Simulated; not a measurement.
# F6HgCs3, a composed functional: a self-consistent calculation at fixed positions

Program: an electronic-structure code (development build), plane waves with its own PAW datasets. The cell is a known structure type with other elements put in, at an estimated volume. It was generated, and needn't be a real material.

## Input

Lengths are in Å, energies in eV and positions fractional. Keys for the starting density, mixing and convergence are left out.

```yaml
crystal:
  lattice:
    - [0.0, 6.819196, 0.0]
    - [6.819196, 0.0, 0.0]
    - [3.409598, 3.409598, -4.840725]
  atoms:
    - { symbol: F, position: [0.0, 0.29, 0.0] }
    - { symbol: F, position: [0.29, 0.0, 0.0] }
    - { symbol: F, position: [0.0, 0.71, 0.0] }
    - { symbol: F, position: [0.71, 0.0, 0.0] }
    - { symbol: Hg, position: [0.0, 0.0, 0.0] }
    - { symbol: F, position: [0.21, 0.21, 0.58] }
    - { symbol: F, position: [0.79, 0.79, 0.42] }
    - { symbol: Cs, position: [0.5, 0.5, 0.0] }
    - { symbol: Cs, position: [0.75, 0.25, 0.5] }
    - { symbol: Cs, position: [0.25, 0.75, 0.5] }
kpoints:
  mp_grid: { grid: [2, 2, 2], shift: [0, 0, 0] }
magnetization:
  spin_polarized: false
scf:
  occupations: { method: fermi_dirac }
hamiltonian:
  pseudopotentials: { kind: paw }
  xc:
    exchange: pbe
    correlation: pbe
    exx: { coeff: 0.14, omega: 0.319 }
basis:
  ecutwfc: 420
```

## Result

The hybrid ran on the mesh above. Its free energy and density were then corrected to a 3×3×4 mesh, by adding the change that a PBE run showed between the two meshes.

- Free energy: -35686.9739 eV per cell, -3568.6974 eV per atom (its zero depends on the PAW datasets)
- Valence electrons: 89
- k-points at the start of the run: 4
- Spin: not polarised

Electrons near each atom are the smooth valence density's integral over a sphere (radii in Å: F 0.96, Hg 1.40, Cs 1.40). The spheres may overlap, only waves up to 11 Å⁻¹ are summed, and the values aren't ionic charges.

| Atom | Electrons |
|---|---|
| F 1 | 6.74 |
| F 2 | 6.74 |
| F 3 | 6.74 |
| F 4 | 6.74 |
| Hg 5 | 19.31 |
| F 6 | 6.74 |
| F 7 | 6.74 |
| Cs 8 | 6.69 |
| Cs 9 | 6.71 |
| Cs 10 | 6.71 |

Long-wave Fourier components of the smooth valence density, as its integral over the cell times exp(-iG·r), in electrons:

| h k l | d, Å | Re | Im |
|---|---|---|---|
| 0 1 0 | 5.575 | 24.1 | 0.00 |
| 1 0 0 | 5.575 | 24.1 | 0.00 |
| 0 1 1 | 5.575 | 24.1 | 0.00 |
| 1 0 1 | 5.575 | 24.1 | 0.00 |
| 0 0 1 | 4.841 | 25.0 | 0.00 |
| 1 1 1 | 4.822 | 17.0 | 0.00 |
| 1 -1 0 | 4.822 | 17.0 | 0.00 |
| 1 1 0 | 3.416 | 8.67 | 0.00 |
| 1 1 2 | 3.416 | 8.67 | 0.00 |
| 1 -1 1 | 3.416 | 8.67 | 0.00 |
| 1 -1 -1 | 3.416 | 8.67 | 0.00 |
| 0 2 1 | 3.410 | 38.4 | 0.00 |
| 2 0 1 | 3.410 | 38.4 | 0.00 |
| 0 1 -1 | 2.917 | 9.96 | 0.00 |

This state isn't known to be the ground state.
